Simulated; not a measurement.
# Pt4Pb4Sr4, PBE: a self-consistent calculation at fixed positions

Program: an electronic-structure code (development build), plane waves with its own PAW datasets. The cell is a known structure type with other elements put in, then strained and with its atoms displaced. It was generated, and needn't be a real material.

## Input

Lengths are in Å, energies in eV and positions fractional. Keys for the starting density, mixing and convergence are left out.

```yaml
crystal:
  lattice:
    - [7.969087, 0.002655, -0.006489]
    - [0.001636, 4.927023, -0.00039]
    - [-0.006791, -0.000662, 8.318091]
  atoms:
    - { symbol: Pt, position: [0.325256, 0.316068, 0.45988] }
    - { symbol: Pt, position: [0.195599, 0.750668, 0.868948] }
    - { symbol: Pt, position: [0.76674, 0.210728, 0.118583] }
    - { symbol: Pt, position: [0.708773, 0.727125, 0.582296] }
    - { symbol: Pb, position: [0.227914, 0.23855, 0.038874] }
    - { symbol: Pb, position: [0.348143, 0.750971, 0.585557] }
    - { symbol: Pb, position: [0.663163, 0.261167, 0.411039] }
    - { symbol: Pb, position: [0.893247, 0.758848, 0.966516] }
    - { symbol: Sr, position: [0.964724, 0.240197, 0.707497] }
    - { symbol: Sr, position: [0.467558, 0.779372, 0.201633] }
    - { symbol: Sr, position: [0.518719, 0.215302, 0.797711] }
    - { symbol: Sr, position: [0.018365, 0.791138, 0.336793] }
kpoints:
  mp_grid: { grid: [3, 4, 2], shift: [0.5, 0.0, 0.5] }
magnetization:
  spin_polarized: false
scf:
  occupations: { method: fermi_dirac }
  lower_state_search: "off"
hamiltonian:
  pseudopotentials: { kind: paw }
  xc: pbe
basis:
  ecutwfc: 420
```

## Result

- Free energy: -111899.4222 eV per cell, -9324.9519 eV per atom (its zero depends on the PAW datasets)
- Energy extrapolated to zero smearing: -111899.2989 eV per cell
- Valence electrons: 168
- k-points at the start of the run: 12
- Spin: not polarised

Electrons near each atom are the smooth valence density's integral over a sphere (radii in Å: Pt 1.40, Pb 1.40, Sr 1.40). The spheres may overlap, only waves up to 11 Å⁻¹ are summed, and the values aren't ionic charges.

| Atom | Electrons |
|---|---|
| Pt 1 | 17.09 |
| Pt 2 | 17.06 |
| Pt 3 | 16.93 |
| Pt 4 | 16.91 |
| Pb 5 | 12.10 |
| Pb 6 | 12.38 |
| Pb 7 | 12.23 |
| Pb 8 | 12.17 |
| Sr 9 | 8.05 |
| Sr 10 | 8.05 |
| Sr 11 | 8.08 |
| Sr 12 | 8.02 |

Long-wave Fourier components of the smooth valence density, as its integral over the cell times exp(-iG·r), in electrons:

| h k l | d, Å | Re | Im |
|---|---|---|---|
| 0 0 1 | 8.318 | -5.69 | 5.41 |
| 1 0 0 | 7.969 | -6.83 | -1.81 |
| 1 0 -1 | 5.759 | 14.4 | -7.19 |
| 1 0 1 | 5.750 | 37.4 | 1.64 |
| 0 1 0 | 4.927 | 1.34 | 1.34 |
| 0 1 -1 | 4.239 | 32.1 | 0.62 |
| 0 1 1 | 4.239 | -9.49 | -4.03 |
| 1 1 0 | 4.192 | 10.1 | 16.5 |
| 1 -1 0 | 4.189 | -2.75 | -6.04 |
| 0 0 2 | 4.159 | 26.9 | -3.35 |
| 2 0 0 | 3.985 | -35.0 | 8.08 |
| 1 1 -1 | 3.745 | 2.33 | 7.98 |
| 1 -1 -1 | 3.743 | -16.3 | -5.22 |
| 1 1 1 | 3.742 | 12.3 | 0.10 |

This state isn't known to be the ground state.
